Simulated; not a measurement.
# Cl2Ni, B3LYP5: a self-consistent calculation at fixed positions

Program: an electronic-structure code (development build), plane waves with its own PAW datasets. The cell is a known structure type with other elements put in, at an estimated volume. It was generated, and needn't be a real material.

## Input

Lengths are in Å, energies in eV and positions fractional. Keys for the starting density, mixing and convergence are left out.

```yaml
crystal:
  lattice:
    - [1.76779828, 3.06191486, 0.0]
    - [-1.76779828, 3.06191486, 0.0]
    - [0.0, -2.04127287, 5.76644345]
  atoms:
    - { symbol: Cl, position: [0.273, 0.273, 0.819] }
    - { symbol: Cl, position: [0.727, 0.727, 0.181] }
    - { symbol: Ni, position: [0.0, 0.0, 0.0], spin: 2.0 }
kpoints:
  mp_grid: { grid: [6, 6, 3], shift: [0, 0, 0] }
magnetization:
  spin_polarized: true
scf:
  occupations: { method: fermi_dirac }
hamiltonian:
  pseudopotentials: { kind: paw }
  xc: b3lyp5
basis:
  ecutwfc: 420
```

## Result

- Free energy: -8011.2660 eV per cell, -2670.4220 eV per atom (its zero depends on the PAW datasets)
- Energy extrapolated to zero smearing: -8011.2660 eV per cell
- Valence electrons: 32
- k-points at the start of the run: 34
- Spin: collinear
- Total spin moment of the cell: about 2.0 μB

Electrons near each atom are the smooth valence density's integral over a sphere (radii in Å: Cl 1.28, Ni 1.38). The spheres may overlap, only waves up to 11 Å⁻¹ are summed, and the values aren't ionic charges. The spin moments are the program's own, from other spheres that don't overlap.

| Atom | Electrons | Spin moment, μB |
|---|---|---|
| Cl 1 | 6.40 | 0.17 |
| Cl 2 | 6.40 | 0.17 |
| Ni 3 | 17.75 | 1.57 |

Long-wave Fourier components of the smooth valence density, as its integral over the cell times exp(-iG·r), in electrons:

| h k l | d, Å | Re | Im |
|---|---|---|---|
| 0 0 1 | 5.766 | 21.2 | 0.00 |
| 1 0 0 | 3.015 | 12.5 | 0.00 |
| 0 1 0 | 3.015 | 12.5 | 0.00 |
| 1 1 -1 | 3.015 | 12.5 | 0.00 |
| 1 0 -1 | 2.886 | 6.83 | 0.00 |
| 0 1 -1 | 2.886 | 6.83 | 0.00 |
| 1 1 0 | 2.886 | 6.83 | 0.00 |
| 0 0 2 | 2.883 | 9.06 | 0.00 |
| 1 0 1 | 2.499 | 16.6 | 0.00 |
| 1 1 -2 | 2.499 | 16.6 | 0.00 |
| 0 1 1 | 2.499 | 16.6 | 0.00 |
| 1 0 -2 | 2.293 | 8.73 | 0.00 |
| 0 1 -2 | 2.293 | 8.73 | 0.00 |
| 1 1 1 | 2.293 | 8.73 | 0.00 |

This state isn't known to be the ground state.
